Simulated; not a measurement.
# Fe4As4, PBE: a self-consistent calculation at fixed positions

Program: an electronic-structure code (development build), plane waves with its own PAW datasets. The cell matches entry 9007668 of the Crystallography Open Database, at 1.020 times its volume per atom.

## Input

Lengths are in Å, energies in eV and positions fractional. Keys for the starting density, mixing and convergence are left out.

```yaml
crystal:
  lattice:
    - [5.47529, 0.0, 0.0]
    - [0.0, 6.064879, 0.0]
    - [0.0, 0.0, 3.393007]
  atoms:
    - { symbol: Fe, position: [0.0033, 0.1993, 0.25] }
    - { symbol: Fe, position: [0.9967, 0.8007, 0.75] }
    - { symbol: Fe, position: [0.5033, 0.3007, 0.25] }
    - { symbol: Fe, position: [0.4967, 0.6993, 0.75] }
    - { symbol: As, position: [0.1992, 0.5773, 0.25] }
    - { symbol: As, position: [0.8008, 0.4227, 0.75] }
    - { symbol: As, position: [0.6992, 0.9227, 0.25] }
    - { symbol: As, position: [0.3008, 0.0773, 0.75] }
kpoints:
  mp_grid: { grid: [4, 3, 5], shift: [0.5, 0.5, 0.5] }
magnetization:
  spin_polarized: false
scf:
  occupations: { method: fermi_dirac }
  lower_state_search: "off"
hamiltonian:
  pseudopotentials: { kind: paw }
  xc: pbe
basis:
  ecutwfc: 420
```

## Result

- Free energy: -37347.9153 eV per cell, -4668.4894 eV per atom (its zero depends on the PAW datasets)
- Energy extrapolated to zero smearing: -37347.7477 eV per cell
- Valence electrons: 124
- k-points at the start of the run: 12
- Spin: not polarised

Electrons near each atom are the smooth valence density's integral over a sphere (radii in Å: Fe 1.40, As 1.40). The spheres may overlap, only waves up to 11 Å⁻¹ are summed, and the values aren't ionic charges.

| Atom | Electrons |
|---|---|
| Fe 1 | 16.02 |
| Fe 2 | 16.02 |
| Fe 3 | 16.02 |
| Fe 4 | 16.02 |
| As 5 | 14.35 |
| As 6 | 14.35 |
| As 7 | 14.35 |
| As 8 | 14.35 |

Long-wave Fourier components of the smooth valence density, as its integral over the cell times exp(-iG·r), in electrons:

| h k l | d, Å | Re | Im |
|---|---|---|---|
| 1 1 0 | 4.064 | 3.44 | 0.00 |
| 1 -1 0 | 4.064 | 3.44 | 0.00 |
| 0 2 0 | 3.032 | -14.4 | 0.00 |
| 0 1 1 | 2.961 | -24.7 | 0.00 |
| 0 1 -1 | 2.961 | 24.7 | 0.00 |
| 2 0 0 | 2.738 | 13.1 | 0.00 |
| 1 2 0 | 2.653 | -29.2 | 0.00 |
| 1 -2 0 | 2.653 | 29.2 | 0.00 |
| 1 1 1 | 2.605 | 30.1 | 0.00 |
| 1 1 -1 | 2.605 | -30.1 | 0.00 |
| 1 -1 1 | 2.605 | 30.1 | 0.00 |
| 1 -1 -1 | 2.605 | -30.1 | 0.00 |
| 2 1 0 | 2.495 | 8.20 | 0.00 |
| 2 -1 0 | 2.495 | -8.20 | 0.00 |

This state isn't known to be the ground state.
